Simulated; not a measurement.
# Rb2B2F8, r2SCAN: a self-consistent calculation at fixed positions

Program: an electronic-structure code (development build), plane waves with its own PAW datasets. The cell is a known structure type with other elements put in, then strained and with its atoms displaced. It was generated, and needn't be a real material.

## Input

Lengths are in Å, energies in eV and positions fractional. Keys for the starting density, mixing and convergence are left out.

```yaml
crystal:
  lattice:
    - [0.066104, 5.824773, 0.059789]
    - [5.658654, 0.066104, -0.155444]
    - [3.00215, 2.891678, -5.15427]
  atoms:
    - { symbol: Rb, position: [0.005594, 0.012113, 0.005762] }
    - { symbol: Rb, position: [0.488214, 0.510961, 0.994774] }
    - { symbol: B, position: [0.745941, 0.255798, 0.488021] }
    - { symbol: B, position: [0.256767, 0.738319, 0.499978] }
    - { symbol: F, position: [0.801592, 0.311752, 0.716121] }
    - { symbol: F, position: [0.324892, 0.498985, 0.699718] }
    - { symbol: F, position: [0.481149, 0.999981, 0.695707] }
    - { symbol: F, position: [0.979454, 0.806539, 0.703008] }
    - { symbol: F, position: [0.683194, 0.521599, 0.291016] }
    - { symbol: F, position: [0.205435, 0.709767, 0.28568] }
    - { symbol: F, position: [0.017986, 0.200418, 0.289018] }
    - { symbol: F, position: [0.520266, 0.009622, 0.296063] }
kpoints:
  mp_grid: { grid: [4, 4, 4], shift: [0.0, 0.5, 0.0] }
magnetization:
  spin_polarized: false
scf:
  occupations: { method: fermi_dirac }
  lower_state_search: "off"
hamiltonian:
  pseudopotentials: { kind: paw }
  xc: r2scan
basis:
  ecutwfc: 500
```

## Result

- Free energy: -13353.7246 eV per cell, -1112.8104 eV per atom (its zero depends on the PAW datasets)
- Energy extrapolated to zero smearing: -13353.7246 eV per cell
- Valence electrons: 80
- k-points at the start of the run: 32
- Spin: not polarised

Electrons near each atom are the smooth valence density's integral over a sphere (radii in Å: Rb 1.40, B 1.15, F 0.96). The spheres may overlap, only waves up to 11 Å⁻¹ are summed, and the values aren't ionic charges.

| Atom | Electrons |
|---|---|
| Rb 1 | 7.56 |
| Rb 2 | 7.57 |
| B 3 | 2.66 |
| B 4 | 2.85 |
| F 5 | 6.66 |
| F 6 | 6.74 |
| F 7 | 6.71 |
| F 8 | 6.67 |
| F 9 | 6.72 |
| F 10 | 6.71 |
| F 11 | 6.69 |
| F 12 | 6.70 |

Long-wave Fourier components of the smooth valence density, as the integral over the cell of the density times exp(-iG·r), in electrons:

| h k l | d, Å | Re | Im |
|---|---|---|---|
| 1 0 0 | 5.105 | -1.81 | -0.46 |
| 0 0 1 | 5.100 | -4.49 | -0.40 |
| 0 1 1 | 5.063 | 0.08 | -1.65 |
| 1 0 1 | 5.010 | 0.64 | -0.73 |
| 0 1 0 | 4.831 | 0.07 | 0.57 |
| 1 1 1 | 4.104 | -5.72 | -0.61 |
| 1 -1 0 | 4.008 | -4.72 | 0.59 |
| 1 -1 -1 | 3.237 | 12.7 | 0.88 |
| 1 1 2 | 3.237 | 14.0 | 0.96 |
| 1 1 0 | 3.160 | 15.4 | -1.29 |
| 1 -1 1 | 3.071 | 15.1 | 0.87 |
| 0 1 2 | 2.987 | 1.06 | -0.65 |
| 1 0 -1 | 2.964 | 1.85 | 0.05 |
| 2 0 1 | 2.911 | -11.3 | 0.34 |

This state isn't known to be the ground state.
